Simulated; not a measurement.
# NdCu2Si2, r2SCAN: a self-consistent calculation at fixed positions

Program: an electronic-structure code (development build), plane waves with its own PAW datasets. The cell is a known structure type with other elements put in, then strained and with its atoms displaced. It was generated, and needn't be a real material.

## Input

Lengths are in Å, energies in eV and positions fractional. Keys for the starting density, mixing and convergence are left out.

```yaml
crystal:
  lattice:
    - [-0.025056, 4.018822, -0.003422]
    - [4.121004, -0.025056, 0.005036]
    - [2.041876, 2.001027, -4.883674]
  atoms:
    - { symbol: Nd, position: [0.988989, 0.014605, 0.014866] }
    - { symbol: Cu, position: [0.761706, 0.241468, 0.486985] }
    - { symbol: Cu, position: [0.267771, 0.765113, 0.492908] }
    - { symbol: Si, position: [0.378583, 0.357001, 0.259311] }
    - { symbol: Si, position: [0.596324, 0.586767, 0.764075] }
kpoints:
  mp_grid: { grid: [5, 5, 4], shift: [0.0, 0.0, 0.0] }
magnetization:
  spin_polarized: false
scf:
  occupations: { method: fermi_dirac }
  lower_state_search: standard
hamiltonian:
  pseudopotentials: { kind: paw }
  xc: r2scan
basis:
  ecutwfc: 500
```

## Result

- Free energy: -21885.8316 eV per cell, -4377.1663 eV per atom (its zero depends on the PAW datasets)
- Energy extrapolated to zero smearing: -21885.6561 eV per cell
- Valence electrons: 60
- k-points at the start of the run: 51
- Spin: not polarised

Electrons near each atom are the smooth valence density's integral over a sphere (radii in Å: Nd 1.40, Cu 1.40, Si 1.40). The spheres may overlap, only waves up to 11 Å⁻¹ are summed, and the values aren't ionic charges.

| Atom | Electrons |
|---|---|
| Nd 1 | 11.56 |
| Cu 2 | 18.89 |
| Cu 3 | 18.90 |
| Si 4 | 3.72 |
| Si 5 | 3.58 |

Long-wave Fourier components of the smooth valence density, as its integral over the cell times exp(-iG·r), in electrons:

| h k l | d, Å | Re | Im |
|---|---|---|---|
| 0 0 1 | 4.885 | -23.8 | -3.12 |
| 0 1 0 | 3.800 | 8.01 | -1.35 |
| 0 1 1 | 3.793 | 2.82 | -1.97 |
| 1 0 1 | 3.719 | 7.15 | -0.25 |
| 1 0 0 | 3.714 | 4.86 | 0.40 |
| 1 -1 0 | 2.895 | -20.6 | 2.86 |
| 1 1 1 | 2.860 | -20.5 | 1.09 |
| 0 1 -1 | 2.558 | 4.43 | 0.34 |
| 0 1 2 | 2.552 | 8.80 | -1.06 |
| 1 0 2 | 2.532 | 4.40 | -0.70 |
| 1 0 -1 | 2.528 | 5.68 | 0.92 |
| 1 -1 1 | 2.494 | 31.4 | 0.10 |
| 1 -1 -1 | 2.487 | 30.9 | -2.34 |
| 1 1 0 | 2.468 | 31.0 | -3.04 |

This state isn't known to be the ground state.
